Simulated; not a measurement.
# Br8Pa2, a composed functional: a self-consistent calculation at fixed positions

Program: an electronic-structure code (development build), plane waves with its own PAW datasets. The cell is a known structure type with other elements put in, at an estimated volume. It was generated, and needn't be a real material.

## Input

Lengths are in Å, energies in eV and positions fractional. Keys for the starting density, mixing and convergence are left out.

```yaml
crystal:
  lattice:
    - [-4.39039, 4.39039, 3.920796]
    - [4.39039, -4.39039, 3.920796]
    - [4.39039, 4.39039, -3.920796]
  atoms:
    - { symbol: Br, position: [0.352, 0.795, 0.557] }
    - { symbol: Br, position: [0.795, 0.738, 0.443] }
    - { symbol: Br, position: [0.738, 0.795, 0.943] }
    - { symbol: Br, position: [0.795, 0.352, 0.057] }
    - { symbol: Br, position: [0.648, 0.205, 0.443] }
    - { symbol: Br, position: [0.205, 0.648, 0.943] }
    - { symbol: Br, position: [0.262, 0.205, 0.057] }
    - { symbol: Br, position: [0.205, 0.262, 0.557] }
    - { symbol: Pa, position: [0.125, 0.875, 0.25] }
    - { symbol: Pa, position: [0.875, 0.125, 0.75] }
kpoints:
  mp_grid: { grid: [2, 2, 2], shift: [0, 0, 0] }
magnetization:
  spin_polarized: false
scf:
  occupations: { method: methfessel_paxton, width: 0.0369 }
hamiltonian:
  pseudopotentials: { kind: paw }
  xc: { exchange: pbe, correlation: pbe, exx: { coeff: 0.075 } }
basis:
  ecutwfc: 420
```

## Result

The hybrid ran on the mesh above. Its free energy and density were then corrected to a 3×3×3 mesh, by adding the change that a PBE run showed between the two meshes.

- Free energy: -49577.2358 eV per cell, -4957.7236 eV per atom (its zero depends on the PAW datasets)
- Valence electrons: 82
- k-points at the start of the run: 4
- Spin: not polarised

Electrons near each atom are the smooth valence density's integral over a sphere (radii in Å: Br 1.40, Pa 1.40). The spheres may overlap, only waves up to 11 Å⁻¹ are summed, and the values aren't ionic charges.

| Atom | Electrons |
|---|---|
| Br 1 | 6.14 |
| Br 2 | 6.14 |
| Br 3 | 6.14 |
| Br 4 | 6.14 |
| Br 5 | 6.14 |
| Br 6 | 6.14 |
| Br 7 | 6.14 |
| Br 8 | 6.14 |
| Pa 9 | 9.63 |
| Pa 10 | 9.63 |

Long-wave Fourier components of the smooth valence density, as its integral over the cell times exp(-iG·r), in electrons:

| h k l | d, Å | Re | Im |
|---|---|---|---|
| 0 1 0 | 5.849 | 12.1 | 0.00 |
| 0 1 -1 | 5.849 | -12.1 | 0.00 |
| 1 0 0 | 5.849 | 12.1 | 0.00 |
| 1 0 -1 | 5.849 | 12.1 | 0.00 |
| 1 -1 1 | 4.390 | -19.5 | 0.00 |
| 1 -1 -1 | 4.390 | 19.5 | 0.00 |
| 0 1 1 | 3.511 | 0.38 | 0.00 |
| 0 1 -2 | 3.511 | -0.38 | 0.00 |
| 1 0 1 | 3.511 | -0.38 | 0.00 |
| 1 0 -2 | 3.511 | -0.38 | 0.00 |
| 1 -2 0 | 3.511 | -0.38 | 0.00 |
| 1 -2 1 | 3.511 | -0.38 | 0.00 |
| 2 -1 0 | 3.511 | -0.38 | 0.00 |
| 2 -1 -1 | 3.511 | 0.38 | 0.00 |

This state isn't known to be the ground state.
